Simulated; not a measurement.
# Pt5Sr, r2SCAN: a self-consistent calculation at fixed positions

Program: an electronic-structure code (development build), plane waves with its own PAW datasets. The cell is a crystal's, with a point defect. It was generated, and needn't be a real material.

## Input

Lengths are in Å, energies in eV and positions fractional. Keys for the starting density, mixing and convergence are left out.

```yaml
crystal:
  lattice:
    - [5.576821, 0.029567, 0.011363]
    - [-2.762805, 4.67984, 0.084328]
    - [0.009188, 0.08404, 4.472734]
  atoms:
    - { symbol: Pt, position: [0.522302, 0.009637, 0.498859] }
    - { symbol: Sr, position: [0.506952, 0.500119, 0.512732] }
    - { symbol: Pt, position: [0.000194, 0.507839, 0.496593] }
    - { symbol: Pt, position: [0.345809, 0.647428, 0.992885] }
    - { symbol: Pt, position: [0.646878, 0.305123, 0.001479] }
    - { symbol: Pt, position: [0.994005, 0.015137, 0.985699] }
kpoints:
  mp_grid: { grid: [4, 4, 4], shift: [0.5, 0.5, 0.0] }
magnetization:
  spin_polarized: false
scf:
  occupations: { method: fermi_dirac }
  lower_state_search: "off"
hamiltonian:
  pseudopotentials: { kind: paw }
  xc: r2scan
basis:
  ecutwfc: 500
```

## Result

- Free energy: -66236.5184 eV per cell, -11039.4197 eV per atom (its zero depends on the PAW datasets)
- Energy extrapolated to zero smearing: -66236.4229 eV per cell
- Valence electrons: 100
- k-points at the start of the run: 32
- Spin: not polarised

Electrons near each atom are the smooth valence density's integral over a sphere (radii in Å: Pt 1.40, Sr 1.40). The spheres may overlap, only waves up to 11 Å⁻¹ are summed, and the values aren't ionic charges.

| Atom | Electrons |
|---|---|
| Pt 1 | 17.10 |
| Sr 2 | 8.59 |
| Pt 3 | 16.98 |
| Pt 4 | 16.96 |
| Pt 5 | 16.99 |
| Pt 6 | 16.58 |

Long-wave Fourier components of the smooth valence density, as its integral over the cell times exp(-iG·r), in electrons:

| h k l | d, Å | Re | Im |
|---|---|---|---|
| 1 0 0 | 4.816 | -9.39 | 2.48 |
| 1 -1 0 | 4.772 | -20.1 | 3.69 |
| 0 1 0 | 4.692 | -6.15 | -3.59 |
| 0 0 1 | 4.470 | 7.35 | 1.91 |
| 1 0 1 | 3.314 | 3.46 | -1.51 |
| 0 1 1 | 3.300 | 5.32 | -2.14 |
| 1 -1 -1 | 3.289 | 20.5 | 1.01 |
| 1 0 -1 | 3.240 | 2.41 | -1.95 |
| 1 -1 1 | 3.236 | 18.9 | 4.33 |
| 0 1 -1 | 3.177 | 5.91 | -3.08 |
| 2 -1 0 | 2.788 | 25.3 | -2.63 |
| 1 1 0 | 2.741 | 13.9 | 5.09 |
| 1 -2 0 | 2.716 | 24.4 | -1.80 |
| 2 0 0 | 2.408 | 23.3 | -2.23 |

This state isn't known to be the ground state.
